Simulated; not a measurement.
# Cs2S6Hf2, PBE: a self-consistent calculation at fixed positions

Program: an electronic-structure code (development build), plane waves with its own PAW datasets. The cell is a known structure type with other elements put in, then strained and with its atoms displaced. It was generated, and needn't be a real material.

## Input

Lengths are in Å, energies in eV and positions fractional. Keys for the starting density, mixing and convergence are left out.

```yaml
crystal:
  lattice:
    - [3.541421, 6.383507, -0.114754]
    - [-3.688545, 6.468449, -0.001153]
    - [-0.094724, -0.055799, 6.101156]
  atoms:
    - { symbol: Cs, position: [0.347021, 0.290937, 0.224016] }
    - { symbol: Cs, position: [0.661917, 0.635997, 0.737212] }
    - { symbol: S, position: [0.146353, 0.669438, 0.712753] }
    - { symbol: S, position: [0.355489, 0.852079, 0.251576] }
    - { symbol: S, position: [0.138005, 0.209945, 0.774334] }
    - { symbol: S, position: [0.851815, 0.341837, 0.267773] }
    - { symbol: S, position: [0.663902, 0.164679, 0.745298] }
    - { symbol: S, position: [0.833463, 0.826204, 0.260307] }
    - { symbol: Hf, position: [0.993004, 0.988861, 0.023257] }
    - { symbol: Hf, position: [0.014808, 0.94919, 0.510599] }
kpoints:
  mp_grid: { grid: [3, 3, 3], shift: [0.0, 0.5, 0.5] }
magnetization:
  spin_polarized: false
scf:
  occupations: { method: cold, width: 0.0108 }
  lower_state_search: "off"
hamiltonian:
  pseudopotentials: { kind: paw }
  xc: pbe
basis:
  ecutwfc: 420
```

## Result

- Free energy: -48206.4057 eV per cell, -4820.6406 eV per atom (its zero depends on the PAW datasets)
- Energy extrapolated to zero smearing: -48206.4055 eV per cell
- Valence electrons: 106
- k-points at the start of the run: 14
- Spin: not polarised

Electrons near each atom are the smooth valence density's integral over a sphere (radii in Å: Cs 1.40, S 1.32, Hf 1.40). The spheres may overlap, only waves up to 11 Å⁻¹ are summed, and the values aren't ionic charges.

| Atom | Electrons |
|---|---|
| Cs 1 | 6.71 |
| Cs 2 | 6.70 |
| S 3 | 5.54 |
| S 4 | 5.20 |
| S 5 | 5.07 |
| S 6 | 5.10 |
| S 7 | 5.22 |
| S 8 | 5.34 |
| Hf 9 | 23.80 |
| Hf 10 | 24.19 |

Long-wave Fourier components of the smooth valence density, as its integral over the cell times exp(-iG·r), in electrons:

| h k l | d, Å | Re | Im |
|---|---|---|---|
| 1 1 0 | 6.424 | 41.3 | 6.16 |
| 0 1 0 | 6.363 | 43.1 | 6.93 |
| 1 0 0 | 6.235 | 44.9 | -0.01 |
| 0 0 1 | 6.098 | -1.17 | -1.91 |
| 1 1 -1 | 4.465 | -1.70 | -3.69 |
| 0 1 1 | 4.444 | -0.10 | -12.4 |
| 1 0 -1 | 4.441 | 1.10 | 1.90 |
| 1 1 1 | 4.382 | -0.58 | -1.56 |
| 0 1 -1 | 4.362 | 3.05 | -2.76 |
| 1 0 1 | 4.283 | -2.84 | 0.95 |
| 1 2 0 | 3.723 | 36.6 | 17.7 |
| 2 1 0 | 3.647 | 39.4 | 7.69 |
| 1 -1 0 | 3.613 | 37.6 | -9.24 |
| 2 2 0 | 3.212 | 19.9 | 12.0 |

This state isn't known to be the ground state.
